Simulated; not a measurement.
# O6Ca2Pt2, PBE: a self-consistent calculation at fixed positions

Program: an electronic-structure code (development build), plane waves with its own PAW datasets. The cell is a slab in vacuum. It was generated, and needn't be a real material.

## Input

Lengths are in Å, energies in eV and positions fractional. Keys for the starting density, mixing and convergence are left out.

```yaml
crystal:
  lattice:
    - [3.108615, 0.0, 0.0]
    - [-0.228508, -7.26298, 0.0]
    - [0.0, 0.0, 18.22261925]
  atoms:
    - { symbol: O, position: [0.207465, 0.745864, 0.51586578] }
    - { symbol: O, position: [0.208471, 0.234805, 0.42028686] }
    - { symbol: Ca, position: [0.701552, 0.734419, 0.60128589] }
    - { symbol: Ca, position: [0.184221, 0.235262, 0.59886735] }
    - { symbol: O, position: [0.717503, 0.964391, 0.39871411] }
    - { symbol: O, position: [0.696721, 0.443291, 0.54001197] }
    - { symbol: O, position: [0.711439, 0.031187, 0.53919692] }
    - { symbol: O, position: [0.711353, 0.544966, 0.40311309] }
    - { symbol: Pt, position: [0.175435, 0.993037, 0.46692921] }
    - { symbol: Pt, position: [0.188777, 0.500754, 0.47156419] }
kpoints:
  mp_grid: { grid: [6, 3, 1], shift: [0.0, 0.5, 0.0] }
magnetization:
  spin_polarized: false
scf:
  occupations: { method: fermi_dirac }
hamiltonian:
  pseudopotentials: { kind: paw }
  xc: pbe
basis:
  ecutwfc: 420
efield:
  axis: 3
  dipole_correction: true
```

## Result

- Free energy: -32076.7877 eV per cell, -3207.6788 eV per atom (its zero depends on the PAW datasets)
- Energy extrapolated to zero smearing: -32076.6729 eV per cell
- Valence electrons: 92
- k-points at the start of the run: 10
- Spin: not polarised

Electrons near each atom are the smooth valence density's integral over a sphere (radii in Å: O 0.95, Ca 1.40, Pt 1.40). The spheres may overlap, only waves up to 11 Å⁻¹ are summed, and the values aren't ionic charges.

| Atom | Electrons |
|---|---|
| O 1 | 5.79 |
| O 2 | 5.49 |
| Ca 3 | 8.69 |
| Ca 4 | 8.54 |
| O 5 | 5.53 |
| O 6 | 5.72 |
| O 7 | 5.72 |
| O 8 | 5.50 |
| Pt 9 | 17.57 |
| Pt 10 | 17.42 |

Long-wave Fourier components of the smooth valence density, as its integral over the cell times exp(-iG·r), in electrons:

| h k l | d, Å | Re | Im |
|---|---|---|---|
| 0 0 1 | 18.223 | -82.8 | -1.75 |
| 0 0 2 | 9.111 | 59.5 | 4.69 |
| 0 1 0 | 7.263 | 0.66 | 0.52 |
| 0 1 1 | 6.747 | -1.24 | -1.56 |
| 0 1 -1 | 6.747 | 0.42 | 0.22 |
| 0 0 3 | 6.074 | -31.7 | -8.15 |
| 0 1 2 | 5.679 | 1.28 | 2.60 |
| 0 1 -2 | 5.679 | -1.72 | -0.25 |
| 0 1 3 | 4.660 | -0.93 | -3.53 |
| 0 1 -3 | 4.660 | 2.81 | -0.67 |
| 0 0 4 | 4.556 | 8.41 | 10.6 |
| 0 1 4 | 3.859 | 0.39 | 4.44 |
| 0 1 -4 | 3.859 | -3.35 | 2.42 |
| 0 0 5 | 3.644 | 5.00 | -11.3 |

This state isn't known to be the ground state.
